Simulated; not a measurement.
# RhGa2Li, PBE: a self-consistent calculation at fixed positions

Program: an electronic-structure code (development build), plane waves with its own PAW datasets. The cell is strained, with displaced atoms. It was generated, and needn't be a real material.

## Input

Lengths are in Å, energies in eV and positions fractional. Keys for the starting density, mixing and convergence are left out.

```yaml
crystal:
  lattice:
    - [0.006476, 2.963511, 3.115438]
    - [2.930471, 0.048965, 3.072949]
    - [2.923208, 2.91376, 0.056228]
  atoms:
    - { symbol: Rh, position: [0.556228, 0.405521, 0.5525] }
    - { symbol: Ga, position: [0.254363, 0.241089, 0.289457] }
    - { symbol: Ga, position: [0.787545, 0.783673, 0.753217] }
    - { symbol: Li, position: [0.037099, 0.977594, 0.061423] }
kpoints:
  mp_grid: { grid: [5, 5, 5], shift: [0.0, 0.5, 0.5] }
magnetization:
  spin_polarized: false
scf:
  occupations: { method: fermi_dirac }
  lower_state_search: "off"
hamiltonian:
  pseudopotentials: { kind: paw }
  xc: pbe
basis:
  ecutwfc: 420
```

## Result

- Free energy: -14174.6012 eV per cell, -3543.6503 eV per atom (its zero depends on the PAW datasets)
- Energy extrapolated to zero smearing: -14174.5833 eV per cell
- Valence electrons: 46
- k-points at the start of the run: 63
- Spin: not polarised

Electrons near each atom are the smooth valence density's integral over a sphere (radii in Å: Rh 1.40, Ga 1.40, Li 1.40). The spheres may overlap, only waves up to 11 Å⁻¹ are summed, and the values aren't ionic charges.

| Atom | Electrons |
|---|---|
| Rh 1 | 16.72 |
| Ga 2 | 12.34 |
| Ga 3 | 12.63 |
| Li 4 | 3.35 |

Long-wave Fourier components of the smooth valence density, as its integral over the cell times exp(-iG·r), in electrons:

| h k l | d, Å | Re | Im |
|---|---|---|---|
| 1 1 1 | 3.466 | -12.4 | 0.90 |
| 1 0 0 | 3.456 | -7.22 | 3.43 |
| 0 1 0 | 3.392 | -5.19 | -6.62 |
| 0 0 1 | 3.381 | -11.5 | 3.36 |
| 1 1 0 | 3.065 | -4.90 | 6.20 |
| 0 1 1 | 2.924 | -5.55 | 6.10 |
| 1 0 1 | 2.913 | -7.62 | -3.07 |
| 2 1 1 | 2.147 | 20.4 | -10.7 |
| 1 2 1 | 2.120 | 20.5 | -2.74 |
| 1 0 -1 | 2.111 | 22.7 | 0.09 |
| 0 1 -1 | 2.077 | 19.3 | 7.10 |
| 1 -1 0 | 2.064 | 19.6 | -6.91 |
| 1 1 2 | 2.063 | 19.9 | -10.5 |
| 2 2 1 | 1.851 | -0.63 | -4.10 |

This state isn't known to be the ground state.
